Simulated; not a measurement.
# S2Tl3DyC6, a composed functional: a self-consistent calculation at fixed positions

Program: an electronic-structure code (development build), plane waves with its own PAW datasets. The cell is a known structure type with other elements put in, then strained and with its atoms displaced. It was generated, and needn't be a real material.

## Input

Lengths are in Å, energies in eV and positions fractional. Keys for the starting density, mixing and convergence are left out.

```yaml
crystal:
  lattice:
    - [2.87402, 5.163538, 0.040224]
    - [-2.864701, 5.158157, 0.017327]
    - [0.02887, 0.041895, 7.305294]
  atoms:
    - { symbol: S, position: [0.343935, 0.326233, 0.198195] }
    - { symbol: S, position: [0.656222, 0.677515, 0.80321] }
    - { symbol: Tl, position: [0.328073, 0.337134, 0.624881] }
    - { symbol: Tl, position: [0.665445, 0.668604, 0.391047] }
    - { symbol: Dy, position: [0.992846, 0.001925, 0.51179] }
    - { symbol: C, position: [0.205425, 0.189531, 0.289317] }
    - { symbol: C, position: [0.61344, 0.189312, 0.286996] }
    - { symbol: C, position: [0.19401, 0.609178, 0.285555] }
    - { symbol: C, position: [0.399838, 0.804472, 0.712403] }
    - { symbol: C, position: [0.798917, 0.802521, 0.724976] }
    - { symbol: C, position: [0.795498, 0.397367, 0.708655] }
    - { symbol: Tl, position: [0.004398, 0.998458, 0.992418] }
kpoints:
  mp_grid: { grid: [4, 4, 3], shift: [0.0, 0.0, 0.5] }
magnetization:
  spin_polarized: false
scf:
  occupations: { method: fermi_dirac, width: 0.0784 }
  lower_state_search: "off"
hamiltonian:
  pseudopotentials: { kind: paw }
  xc: { exchange: rpw86, correlation: lyp }
basis:
  ecutwfc: 420
```

## Result

- Free energy: -48535.8879 eV per cell, -4044.6573 eV per atom (its zero depends on the PAW datasets)
- Energy extrapolated to zero smearing: -48535.7398 eV per cell
- Valence electrons: 95
- k-points at the start of the run: 26
- Spin: not polarised

Electrons near each atom are the smooth valence density's integral over a sphere (radii in Å: S 1.32, Tl 1.40, Dy 1.40, C 1.06). The spheres may overlap, only waves up to 11 Å⁻¹ are summed, and the values aren't ionic charges.

| Atom | Electrons |
|---|---|
| S 1 | 7.43 |
| S 2 | 7.72 |
| Tl 3 | 11.21 |
| Tl 4 | 11.21 |
| Dy 5 | 17.87 |
| C 6 | 3.93 |
| C 7 | 4.06 |
| C 8 | 3.95 |
| C 9 | 4.20 |
| C 10 | 4.12 |
| C 11 | 3.98 |
| Tl 12 | 11.14 |

Long-wave Fourier components of the smooth valence density, as its integral over the cell times exp(-iG·r), in electrons:

| h k l | d, Å | Re | Im |
|---|---|---|---|
| 0 0 1 | 7.305 | -25.3 | 2.75 |
| 1 1 0 | 5.161 | 11.2 | 0.31 |
| 1 0 0 | 5.019 | 10.7 | 0.55 |
| 0 1 0 | 5.012 | 12.0 | 0.37 |
| 1 1 1 | 4.237 | 2.97 | 1.12 |
| 1 1 -1 | 4.193 | -3.84 | -0.79 |
| 1 0 1 | 4.161 | -3.63 | -0.02 |
| 0 1 -1 | 4.135 | 3.17 | -0.89 |
| 0 1 1 | 4.130 | -3.68 | 0.76 |
| 1 0 -1 | 4.113 | 2.41 | -2.36 |
| 0 0 2 | 3.652 | 3.40 | -1.21 |
| 1 1 2 | 2.997 | 32.7 | -2.56 |
| 1 0 2 | 2.971 | 9.62 | 0.05 |
| 1 1 -2 | 2.966 | 9.68 | 0.40 |

This state isn't known to be the ground state.
